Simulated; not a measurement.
# Si4Er4, PBE: a self-consistent calculation at fixed positions

Program: an electronic-structure code (development build), plane waves with its own PAW datasets. The cell is strained, with displaced atoms. It was generated, and needn't be a real material.

## Input

Lengths are in Å, energies in eV and positions fractional. Keys for the starting density, mixing and convergence are left out.

```yaml
crystal:
  lattice:
    - [4.265996, 0.008991, -0.031408]
    - [2.121904, -5.22961, -0.043178]
    - [0.056587, -0.040113, -7.933118]
  atoms:
    - { symbol: Si, position: [0.509905, 0.131774, 0.369578] }
    - { symbol: Si, position: [0.443335, 0.157282, 0.876317] }
    - { symbol: Si, position: [0.57302, 0.907637, 0.157942] }
    - { symbol: Si, position: [0.619417, 0.791225, 0.589539] }
    - { symbol: Er, position: [0.168529, 0.726608, 0.392296] }
    - { symbol: Er, position: [0.134573, 0.679508, 0.839409] }
    - { symbol: Er, position: [0.791446, 0.377283, 0.153791] }
    - { symbol: Er, position: [0.757028, 0.279018, 0.593856] }
kpoints:
  mp_grid: { grid: [5, 4, 3], shift: [0.5, 0.5, 0.0] }
magnetization:
  spin_polarized: false
scf:
  occupations: { method: fermi_dirac }
  lower_state_search: "off"
hamiltonian:
  pseudopotentials: { kind: paw }
  xc: pbe
basis:
  ecutwfc: 420
```

## Result

- Free energy: -50889.5825 eV per cell, -6361.1978 eV per atom (its zero depends on the PAW datasets)
- Energy extrapolated to zero smearing: -50888.5302 eV per cell
- Valence electrons: 104
- k-points at the start of the run: 30
- Spin: not polarised

Electrons near each atom are the smooth valence density's integral over a sphere (radii in Å: Si 1.40, Er 1.40). The spheres may overlap, only waves up to 11 Å⁻¹ are summed, and the values aren't ionic charges.

| Atom | Electrons |
|---|---|
| Si 1 | 3.92 |
| Si 2 | 3.20 |
| Si 3 | 3.60 |
| Si 4 | 3.51 |
| Er 5 | 20.21 |
| Er 6 | 20.01 |
| Er 7 | 20.05 |
| Er 8 | 20.25 |

Long-wave Fourier components of the smooth valence density, as its integral over the cell times exp(-iG·r), in electrons:

| h k l | d, Å | Re | Im |
|---|---|---|---|
| 0 0 1 | 7.932 | -11.4 | -2.09 |
| 0 1 0 | 5.234 | -21.3 | 3.83 |
| 0 1 1 | 4.389 | -9.12 | 3.13 |
| 0 1 -1 | 4.348 | -3.12 | -1.40 |
| 0 0 2 | 3.966 | -3.25 | 0.69 |
| 1 0 0 | 3.956 | 17.5 | 7.62 |
| 1 1 0 | 3.944 | 38.4 | 8.86 |
| 1 1 1 | 3.556 | -30.4 | -4.28 |
| 1 0 1 | 3.554 | 7.36 | 0.73 |
| 1 0 -1 | 3.527 | -4.14 | -2.95 |
| 1 1 -1 | 3.508 | 0.28 | -4.36 |
| 0 1 2 | 3.177 | -41.6 | 0.64 |
| 0 1 -2 | 3.145 | 50.8 | -9.22 |
| 1 1 2 | 2.821 | -33.1 | -3.75 |

This state isn't known to be the ground state.
